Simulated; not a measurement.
# Mo2Al2B2, a composed functional: a self-consistent calculation at fixed positions

Program: an electronic-structure code (development build), plane waves with its own PAW datasets. The cell is strained, with displaced atoms. It was generated, and needn't be a real material.

## Input

Lengths are in Å, energies in eV and positions fractional. Keys for the starting density, mixing and convergence are left out.

```yaml
crystal:
  lattice:
    - [3.109538, -0.018002, 0.058103]
    - [1.593959, -6.836656, 0.084544]
    - [-0.056113, 0.024618, -3.093032]
  atoms:
    - { symbol: Mo, position: [0.085983, 0.836178, 0.786233] }
    - { symbol: Mo, position: [0.925273, 0.181045, 0.23954] }
    - { symbol: Al, position: [0.317944, 0.385967, 0.738479] }
    - { symbol: Al, position: [0.701478, 0.606594, 0.279309] }
    - { symbol: B, position: [0.470534, 0.067438, 0.748888] }
    - { symbol: B, position: [0.545951, 0.939867, 0.266587] }
kpoints:
  mp_grid: { grid: [4, 2, 4], shift: [0, 0, 0] }
magnetization:
  spin_polarized: false
scf:
  occupations: { method: gaussian, width: 0.1551 }
hamiltonian:
  pseudopotentials: { kind: paw }
  xc: { preset: r2scan0, exx: 0.398 }
basis:
  ecutwfc: 500
```

## Result

The hybrid ran on the mesh above. Its free energy and density were then corrected to a 6×3×6 mesh, by adding the change that an r2SCAN run showed between the two meshes.

- Free energy: -11327.6536 eV per cell, -1887.9423 eV per atom (its zero depends on the PAW datasets)
- Valence electrons: 40
- k-points at the start of the run: 20
- Spin: not polarised

Electrons near each atom are the smooth valence density's integral over a sphere (radii in Å: Mo 1.40, Al 1.40, B 1.15). The spheres may overlap, only waves up to 11 Å⁻¹ are summed, and the values aren't ionic charges.

| Atom | Electrons |
|---|---|
| Mo 1 | 13.25 |
| Mo 2 | 13.28 |
| Al 3 | 2.74 |
| Al 4 | 2.56 |
| B 5 | 3.57 |
| B 6 | 3.52 |

Long-wave Fourier components of the smooth valence density, as the integral over the cell of the density times exp(-iG·r), in electrons:

| h k l | d, Å | Re | Im |
|---|---|---|---|
| 0 1 0 | 6.827 | 12.9 | -0.82 |
| 0 2 0 | 3.413 | -7.22 | 0.99 |
| 0 0 1 | 3.091 | 2.01 | -0.17 |
| 1 1 0 | 3.038 | 9.94 | -0.95 |
| 1 0 0 | 3.023 | 10.6 | -0.32 |
| 0 1 -1 | 2.833 | 12.2 | 0.31 |
| 0 1 1 | 2.799 | -10.0 | 1.49 |
| 1 2 0 | 2.580 | -2.64 | 0.35 |
| 1 -1 0 | 2.553 | -1.57 | 0.02 |
| 0 2 -1 | 2.309 | 6.84 | -0.22 |
| 0 3 0 | 2.276 | -9.75 | 1.68 |
| 0 2 1 | 2.273 | -8.32 | 1.71 |
| 1 1 -1 | 2.211 | 7.10 | -0.05 |
| 1 0 -1 | 2.197 | -3.74 | -0.14 |

This state isn't known to be the ground state.
